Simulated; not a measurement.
# NiAs, r2SCAN: a self-consistent calculation at fixed positions

Program: an electronic-structure code (development build), plane waves with its own PAW datasets. The system is an isolated atom, molecule or cluster in a periodic box.

## Input

Lengths are in Å, energies in eV and positions fractional. Keys for the starting density, mixing and convergence are left out.

```yaml
crystal:
  lattice:
    - [10.693744, 0.0, 0.0]
    - [0.0, 12.444082, 0.0]
    - [0.0, 0.0, 9.137741]
  atoms:
    - { symbol: Ni, position: [0.699571, 0.714878, 0.441886] }
    - { symbol: As, position: [0.795229, 0.894333, 0.42281] }
kpoints:
  mp_grid: { grid: [1, 1, 1], shift: [0.0, 0.0, 0.0] }
magnetization:
  spin_polarized: false
scf:
  occupations: { method: gaussian, width: 0.0808 }
  lower_state_search: "off"
hamiltonian:
  pseudopotentials: { kind: paw }
  xc: r2scan
basis:
  ecutwfc: 500
```

## Result

- Free energy: -10703.2532 eV per cell, -5351.6266 eV per atom (its zero depends on the PAW datasets)
- Energy extrapolated to zero smearing: -10703.2169 eV per cell
- Valence electrons: 33
- k-points at the start of the run: 1
- Spin: not polarised

Electrons near each atom are the smooth valence density's integral over a sphere (radii in Å: Ni 1.38, As 1.40). The spheres may overlap, only waves up to 11 Å⁻¹ are summed, and the values aren't ionic charges.

| Atom | Electrons |
|---|---|
| Ni 1 | 16.99 |
| As 2 | 13.58 |

Long-wave Fourier components of the smooth valence density, as its integral over the cell times exp(-iG·r), in electrons:

| h k l | d, Å | Re | Im |
|---|---|---|---|
| 0 1 0 | 12.444 | 7.79 | 26.2 |
| 1 0 0 | 10.694 | -1.32 | 30.5 |
| 0 0 1 | 9.138 | -28.7 | -12.8 |
| 1 1 0 | 8.111 | -20.1 | 4.41 |
| 1 -1 0 | 8.111 | 28.5 | 9.89 |
| 0 1 1 | 7.365 | 3.62 | -26.8 |
| 0 1 -1 | 7.365 | -16.2 | -19.3 |
| 1 0 1 | 6.947 | 13.3 | -26.6 |
| 1 0 -1 | 6.947 | -10.4 | -26.7 |
| 0 2 0 | 6.222 | -12.0 | 6.11 |
| 1 1 1 | 6.066 | 20.6 | 4.27 |
| 1 1 -1 | 6.066 | 15.0 | -10.6 |
| 1 -1 1 | 6.066 | -20.7 | -19.4 |
| 1 -1 -1 | 6.066 | -29.2 | 2.52 |

This state isn't known to be the ground state.
